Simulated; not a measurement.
# SiTi2O4, a composed functional: a self-consistent calculation at fixed positions

Program: an electronic-structure code (development build), plane waves with its own PAW datasets. The cell is a known structure type with other elements put in, at an estimated volume. It was generated, and needn't be a real material.

## Input

Lengths are in Å, energies in eV and positions fractional. Keys for the starting density, mixing and convergence are left out.

```yaml
crystal:
  lattice:
    - [0.0, 3.45751524, 0.0]
    - [3.45751524, 0.0, 0.0]
    - [1.72875712, 1.72875712, -5.14687068]
  atoms:
    - { symbol: Si, position: [0.0, 0.0, 0.0] }
    - { symbol: Ti, position: [0.374, 0.374, 0.252] }
    - { symbol: Ti, position: [0.626, 0.626, 0.748] }
    - { symbol: O, position: [0.5, 0.0, 0.0] }
    - { symbol: O, position: [0.0, 0.5, 0.0] }
    - { symbol: O, position: [0.1647, 0.1647, 0.6706] }
    - { symbol: O, position: [0.8353, 0.8353, 0.3294] }
kpoints:
  mp_grid: { grid: [6, 6, 4], shift: [0.5, 0.5, 0.5] }
magnetization:
  spin_polarized: false
scf:
  occupations: { method: methfessel_paxton, width: 0.287 }
  lower_state_search: "off"
hamiltonian:
  pseudopotentials: { kind: paw }
  xc: { exchange: r2scan, correlation: pbesol }
basis:
  ecutwfc: 500
```

## Result

- Free energy: -7939.7926 eV per cell, -1134.2561 eV per atom (its zero depends on the PAW datasets)
- Energy extrapolated to zero smearing: -7939.7854 eV per cell
- Valence electrons: 52
- k-points at the start of the run: 42
- Spin: not polarised

Electrons near each atom are the smooth valence density's integral over a sphere (radii in Å: Si 1.40, Ti 1.40, O 0.95). The spheres may overlap, only waves up to 11 Å⁻¹ are summed, and the values aren't ionic charges.

| Atom | Electrons |
|---|---|
| Si 1 | 7.87 |
| Ti 2 | 11.26 |
| Ti 3 | 11.26 |
| O 4 | 6.12 |
| O 5 | 6.12 |
| O 6 | 5.89 |
| O 7 | 5.89 |

Long-wave Fourier components of the smooth valence density, as its integral over the cell times exp(-iG·r), in electrons:

| h k l | d, Å | Re | Im |
|---|---|---|---|
| 0 0 1 | 5.147 | 7.83 | 0.00 |
| 0 1 0 | 3.278 | -5.04 | 0.00 |
| 0 1 1 | 3.278 | -5.04 | 0.00 |
| 1 0 0 | 3.278 | -5.04 | 0.00 |
| 1 0 1 | 3.278 | -5.04 | 0.00 |
| 0 0 2 | 2.573 | -8.72 | 0.00 |
| 1 1 1 | 2.445 | 12.9 | 0.00 |
| 1 -1 0 | 2.445 | 12.9 | 0.00 |
| 0 1 2 | 2.436 | 1.36 | 0.00 |
| 0 1 -1 | 2.436 | 1.36 | 0.00 |
| 1 0 2 | 2.436 | 1.36 | 0.00 |
| 1 0 -1 | 2.436 | 1.36 | 0.00 |
| 1 1 0 | 2.208 | -10.2 | 0.00 |
| 1 1 2 | 2.208 | -10.2 | 0.00 |

This state isn't known to be the ground state.
